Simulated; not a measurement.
# O2Sm2Na2, PBE +U: a self-consistent calculation at fixed positions

Program: an electronic-structure code (development build), plane waves with its own PAW datasets. The cell is a known structure type with other elements put in, at an estimated volume. It was generated, and needn't be a real material.

## Input

Lengths are in Å, energies in eV and positions fractional. Keys for the starting density, mixing and convergence are left out.

```yaml
crystal:
  lattice:
    - [3.76511099, 0.0, 0.0]
    - [0.0, 3.76511099, 0.0]
    - [0.0, 0.0, 6.35812394]
  atoms:
    - { symbol: O, position: [0.0, 0.0, 0.0] }
    - { symbol: O, position: [0.5, 0.5, 0.0] }
    - { symbol: Sm, position: [0.0, 0.5, 0.17], spin: 5.0 }
    - { symbol: Sm, position: [0.5, 0.0, 0.83], spin: -5.0 }
    - { symbol: Na, position: [0.0, 0.5, 0.63] }
    - { symbol: Na, position: [0.5, 0.0, 0.37] }
kpoints:
  mp_grid: { grid: [5, 5, 3], shift: [0.5, 0.5, 0.0] }
magnetization:
  spin_polarized: true
scf:
  occupations: { method: fermi_dirac, width: 0.0257 }
hamiltonian:
  pseudopotentials: { kind: paw }
  xc: pbe
  hubbard:
    projectors: all-electron-ortho-atomic
    sites: [{ species: Sm, l: f, u_eff: 4.69 }]
basis:
  ecutwfc: 420
```

## Result

- Free energy: -20596.2469 eV per cell, -3432.7078 eV per atom (its zero depends on the PAW datasets)
- Energy extrapolated to zero smearing: -20596.2437 eV per cell
- Valence electrons: 62
- k-points at the start of the run: 38 (the crystal's symmetry wasn't imposed)
- Spin: collinear
- Total spin moment of the cell: about 0.0 μB

Electrons near each atom are the smooth valence density's integral over a sphere (radii in Å: O 0.95, Sm 1.40, Na 1.40). The spheres may overlap, only waves up to 11 Å⁻¹ are summed, and the values aren't ionic charges. The spin moments are the program's own, from other spheres that don't overlap.

| Atom | Electrons | Spin moment, μB |
|---|---|---|
| O 1 | 5.85 | 0.00 |
| O 2 | 5.85 | 0.00 |
| Sm 3 | 14.33 | 5.26 |
| Sm 4 | 14.33 | -5.26 |
| Na 5 | 8.56 | -0.05 |
| Na 6 | 8.56 | 0.05 |

Long-wave Fourier components of the smooth valence density, as its integral over the cell times exp(-iG·r), in electrons:

| h k l | d, Å | Re | Im |
|---|---|---|---|
| 0 0 1 | 6.358 | 13.1 | 0.00 |
| 0 1 1 | 3.240 | 0.00 | 6.70 |
| 0 1 -1 | 3.240 | 0.00 | -6.70 |
| 1 0 1 | 3.240 | 0.00 | -6.70 |
| 1 0 -1 | 3.240 | 0.00 | 6.70 |
| 0 0 2 | 3.179 | -1.18 | 0.00 |
| 1 1 0 | 2.662 | -19.6 | 0.00 |
| 1 -1 0 | 2.662 | -19.6 | 0.00 |
| 1 1 1 | 2.456 | 9.18 | 0.00 |
| 1 1 -1 | 2.456 | 9.18 | 0.00 |
| 1 -1 1 | 2.456 | 9.18 | 0.00 |
| 1 -1 -1 | 2.456 | 9.18 | 0.00 |
| 0 1 2 | 2.429 | 0.00 | 23.7 |
| 0 1 -2 | 2.429 | 0.00 | -23.7 |

This state isn't known to be the ground state. An open f shell has many self-consistent states, and a run often ends in a higher one.
